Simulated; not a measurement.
# YTe, LDA: a self-consistent calculation at fixed positions

Program: an electronic-structure code (development build), plane waves with its own PAW datasets. The cell is a known structure type with other elements put in, at an estimated volume. It was generated, and needn't be a real material.

## Input

Lengths are in Å, energies in eV and positions fractional. Keys for the starting density, mixing and convergence are left out.

```yaml
crystal:
  lattice:
    - [0.0, 3.199377, 3.199377]
    - [3.199377, 0.0, 3.199377]
    - [3.199377, 3.199377, 0.0]
  atoms:
    - { symbol: "Y", position: [0.0, 0.0, 0.0] }
    - { symbol: Te, position: [0.5, 0.5, 0.5] }
kpoints:
  mp_grid: { grid: [5, 5, 5], shift: [0.0, 0.0, 0.0] }
magnetization:
  spin_polarized: false
scf:
  occupations: { method: fermi_dirac }
  lower_state_search: "off"
hamiltonian:
  pseudopotentials: { kind: paw }
  xc: lda
basis:
  ecutwfc: 420
```

## Result

- Free energy: -10575.2880 eV per cell, -5287.6440 eV per atom (its zero depends on the PAW datasets)
- Energy extrapolated to zero smearing: -10575.2655 eV per cell
- Valence electrons: 27
- k-points at the start of the run: 10
- Spin: not polarised

Electrons near each atom are the smooth valence density's integral over a sphere (radii in Å: Y 1.40, Te 1.40). The spheres may overlap, only waves up to 11 Å⁻¹ are summed, and the values aren't ionic charges.

| Atom | Electrons |
|---|---|
| Y 1 | 8.78 |
| Te 2 | 14.20 |

Long-wave Fourier components of the smooth valence density, as its integral over the cell times exp(-iG·r), in electrons:

| h k l | d, Å | Re | Im |
|---|---|---|---|
| 0 0 1 | 3.694 | -4.65 | 0.00 |
| 0 1 0 | 3.694 | -4.65 | 0.00 |
| 1 0 0 | 3.694 | -4.65 | 0.00 |
| 1 1 1 | 3.694 | -4.65 | 0.00 |
| 0 1 1 | 3.199 | 15.5 | 0.00 |
| 1 0 1 | 3.199 | 15.5 | 0.00 |
| 1 1 0 | 3.199 | 15.5 | 0.00 |
| 0 1 -1 | 2.262 | 10.6 | 0.00 |
| 1 0 -1 | 2.262 | 10.6 | 0.00 |
| 1 1 2 | 2.262 | 10.6 | 0.00 |
| 1 2 1 | 2.262 | 10.6 | 0.00 |
| 1 -1 0 | 2.262 | 10.6 | 0.00 |
| 2 1 1 | 2.262 | 10.6 | 0.00 |
| 0 1 2 | 1.929 | -2.98 | 0.00 |

This state isn't known to be the ground state.
